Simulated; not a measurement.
# N4Na2Ni2, r2SCAN: a self-consistent calculation at fixed positions

Program: an electronic-structure code (development build), plane waves with its own PAW datasets. The cell is a known structure type with other elements put in, at an estimated volume. It was generated, and needn't be a real material.

## Input

Lengths are in Å, energies in eV and positions fractional. Keys for the starting density, mixing and convergence are left out.

```yaml
crystal:
  lattice:
    - [0.0, 0.0, 4.737277]
    - [5.48296, 0.0, 0.0]
    - [2.74148, 4.750436, -2.368639]
  atoms:
    - { symbol: "N", position: [0.865, 0.085, 0.23] }
    - { symbol: "N", position: [0.635, 0.915, 0.77] }
    - { symbol: "N", position: [0.135, 0.315, 0.77] }
    - { symbol: "N", position: [0.365, 0.685, 0.23] }
    - { symbol: Na, position: [0.28, 0.72, 0.56] }
    - { symbol: Na, position: [0.72, 0.28, 0.44] }
    - { symbol: Ni, position: [0.0, 0.0, 0.0] }
    - { symbol: Ni, position: [0.5, 0.0, 0.0] }
kpoints:
  mp_grid: { grid: [4, 4, 4], shift: [0.0, 0.0, 0.0] }
magnetization:
  spin_polarized: false
scf:
  occupations: { method: gaussian, width: 0.0701 }
  lower_state_search: "off"
hamiltonian:
  pseudopotentials: { kind: paw }
  xc: r2scan
basis:
  ecutwfc: 500
```

## Result

- Free energy: -16199.0940 eV per cell, -2024.8868 eV per atom (its zero depends on the PAW datasets)
- Energy extrapolated to zero smearing: -16199.0802 eV per cell
- Valence electrons: 74
- k-points at the start of the run: 18
- Spin: not polarised

Electrons near each atom are the smooth valence density's integral over a sphere (radii in Å: N 1.02, Na 1.40, Ni 1.38). The spheres may overlap, only waves up to 11 Å⁻¹ are summed, and the values aren't ionic charges.

| Atom | Electrons |
|---|---|
| N 1 | 4.57 |
| N 2 | 4.57 |
| N 3 | 4.57 |
| N 4 | 4.57 |
| Na 5 | 8.60 |
| Na 6 | 8.60 |
| Ni 7 | 18.29 |
| Ni 8 | 18.23 |

Long-wave Fourier components of the smooth valence density, as its integral over the cell times exp(-iG·r), in electrons:

| h k l | d, Å | Re | Im |
|---|---|---|---|
| 0 0 1 | 4.750 | 19.3 | 0.00 |
| 0 1 0 | 4.749 | 32.5 | 0.00 |
| 0 1 1 | 4.749 | 32.5 | 0.00 |
| 1 0 0 | 4.239 | -2.77 | 0.00 |
| 1 0 -1 | 4.239 | -2.77 | 0.00 |
| 1 1 0 | 3.585 | 14.2 | 0.00 |
| 1 -1 -1 | 3.585 | 14.2 | 0.00 |
| 1 1 1 | 2.861 | -12.2 | -12.2 |
| 1 1 -1 | 2.861 | -12.2 | 12.2 |
| 1 -1 0 | 2.861 | -12.2 | 12.2 |
| 1 -1 -2 | 2.861 | -12.2 | -12.2 |
| 0 1 -1 | 2.742 | 30.3 | 0.00 |
| 0 1 2 | 2.742 | 30.3 | 0.00 |
| 0 2 1 | 2.741 | 28.7 | 0.00 |

This state isn't known to be the ground state.
